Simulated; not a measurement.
# I6C2H2, r2SCAN: a self-consistent calculation at fixed positions

Program: an electronic-structure code (development build), plane waves with its own PAW datasets. The cell matches entry 5900001 of the Crystallography Open Database, at 1.027 times its volume per atom.

## Input

Lengths are in Å, energies in eV and positions fractional. Keys for the starting density, mixing and convergence are left out.

```yaml
crystal:
  lattice:
    - [6.89042853, 0.0, 0.0]
    - [-3.44521426, 5.96728261, 0.0]
    - [0.0, 0.0, 7.59662179]
  atoms:
    - { symbol: I, position: [0.356, 0.044, 0.0] }
    - { symbol: I, position: [0.312, 0.356, 0.5] }
    - { symbol: I, position: [0.956, 0.312, 0.0] }
    - { symbol: I, position: [0.644, 0.956, 0.5] }
    - { symbol: I, position: [0.688, 0.644, 0.0] }
    - { symbol: I, position: [0.044, 0.688, 0.5] }
    - { symbol: C, position: [0.66667, 0.33333, 0.096] }
    - { symbol: C, position: [0.33334, 0.66667, 0.596] }
    - { symbol: H, position: [0.66667, 0.33333, 0.239] }
    - { symbol: H, position: [0.33334, 0.66667, 0.739] }
kpoints:
  mp_grid: { grid: [3, 3, 3], shift: [0.0, 0.0, 0.5] }
magnetization:
  spin_polarized: false
scf:
  occupations: { method: fermi_dirac }
  lower_state_search: "off"
hamiltonian:
  pseudopotentials: { kind: paw }
  xc: r2scan
basis:
  ecutwfc: 500
```

## Result

- Free energy: -45700.2771 eV per cell, -4570.0277 eV per atom (its zero depends on the PAW datasets)
- Energy extrapolated to zero smearing: -45700.2771 eV per cell
- Valence electrons: 112
- k-points at the start of the run: 6
- Spin: not polarised

Electrons near each atom are the smooth valence density's integral over a sphere (radii in Å: I 1.40, C 1.06, H 0.66). The spheres may overlap, only waves up to 11 Å⁻¹ are summed, and the values aren't ionic charges.

| Atom | Electrons |
|---|---|
| I 1 | 15.07 |
| I 2 | 15.07 |
| I 3 | 15.07 |
| I 4 | 15.07 |
| I 5 | 15.07 |
| I 6 | 15.07 |
| C 7 | 3.83 |
| C 8 | 3.83 |
| H 9 | 0.87 |
| H 10 | 0.87 |

Long-wave Fourier components of the smooth valence density, as its integral over the cell times exp(-iG·r), in electrons:

| h k l | d, Å | Re | Im |
|---|---|---|---|
| 1 0 0 | 5.967 | -5.27 | 0.00 |
| 1 -1 0 | 5.967 | -5.27 | 0.00 |
| 0 1 0 | 5.967 | -5.27 | 0.00 |
| 1 0 1 | 4.693 | 4.25 | 15.5 |
| 1 0 -1 | 4.693 | -4.25 | 15.5 |
| 0 1 1 | 4.693 | -4.25 | -15.5 |
| 0 1 -1 | 4.693 | 4.25 | -15.5 |
| 1 -1 1 | 4.693 | -4.25 | -15.5 |
| 1 -1 -1 | 4.693 | 4.25 | -15.5 |
| 0 0 2 | 3.798 | 71.9 | -5.64 |
| 2 -1 0 | 3.445 | -25.4 | 0.00 |
| 1 -2 0 | 3.445 | -25.4 | 0.00 |
| 1 1 0 | 3.445 | -25.4 | 0.00 |
| 1 0 2 | 3.204 | -0.98 | 2.21 |

This state isn't known to be the ground state.
